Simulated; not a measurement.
# K2Sb2Mn2, PBE: a self-consistent calculation at fixed positions

Program: an electronic-structure code (development build), plane waves with its own PAW datasets. The cell is strained, with displaced atoms. It was generated, and needn't be a real material.

## Input

Lengths are in Å, energies in eV and positions fractional. Keys for the starting density, mixing and convergence are left out.

```yaml
crystal:
  lattice:
    - [4.605133, 0.013766, 0.004146]
    - [0.013766, 4.530181, 0.013842]
    - [0.007274, 0.024284, 8.047941]
  atoms:
    - { symbol: K, position: [0.003735, 0.516143, 0.660627] }
    - { symbol: K, position: [0.495197, 0.020922, 0.33481] }
    - { symbol: Sb, position: [0.999954, 0.532806, 0.192786] }
    - { symbol: Sb, position: [0.491569, 0.996975, 0.787667] }
    - { symbol: Mn, position: [0.988252, 0.989962, 0.009467] }
    - { symbol: Mn, position: [0.49124, 0.502973, 0.034366] }
kpoints:
  mp_grid: { grid: [4, 4, 3], shift: [0.0, 0.5, 0.5] }
magnetization:
  spin_polarized: false
scf:
  occupations: { method: fermi_dirac }
  lower_state_search: "off"
hamiltonian:
  pseudopotentials: { kind: paw }
  xc: pbe
basis:
  ecutwfc: 420
```

## Result

- Free energy: -23840.0495 eV per cell, -3973.3416 eV per atom (its zero depends on the PAW datasets)
- Energy extrapolated to zero smearing: -23839.8602 eV per cell
- Valence electrons: 78
- k-points at the start of the run: 24
- Spin: not polarised

Electrons near each atom are the smooth valence density's integral over a sphere (radii in Å: K 1.40, Sb 1.40, Mn 1.40). The spheres may overlap, only waves up to 11 Å⁻¹ are summed, and the values aren't ionic charges.

| Atom | Electrons |
|---|---|
| K 1 | 7.88 |
| K 2 | 7.89 |
| Sb 3 | 13.28 |
| Sb 4 | 13.08 |
| Mn 5 | 14.16 |
| Mn 6 | 14.16 |

Long-wave Fourier components of the smooth valence density, as its integral over the cell times exp(-iG·r), in electrons:

| h k l | d, Å | Re | Im |
|---|---|---|---|
| 0 0 1 | 8.048 | 27.8 | -3.49 |
| 1 0 0 | 4.605 | -0.01 | -0.74 |
| 0 1 0 | 4.530 | 0.20 | 3.45 |
| 0 0 2 | 4.024 | -1.00 | -8.86 |
| 1 0 1 | 4.000 | 1.82 | -8.00 |
| 1 0 -1 | 3.994 | 0.94 | 8.55 |
| 0 1 1 | 3.958 | -0.06 | 13.7 |
| 0 1 -1 | 3.937 | -1.53 | -9.90 |
| 1 1 0 | 3.239 | -7.83 | 4.37 |
| 1 -1 0 | 3.220 | -7.69 | -2.63 |
| 1 0 2 | 3.033 | 2.40 | -15.0 |
| 1 0 -2 | 3.027 | 2.23 | 16.6 |
| 0 1 2 | 3.018 | 1.62 | 21.2 |
| 1 1 1 | 3.011 | 23.0 | -1.51 |

This state isn't known to be the ground state.
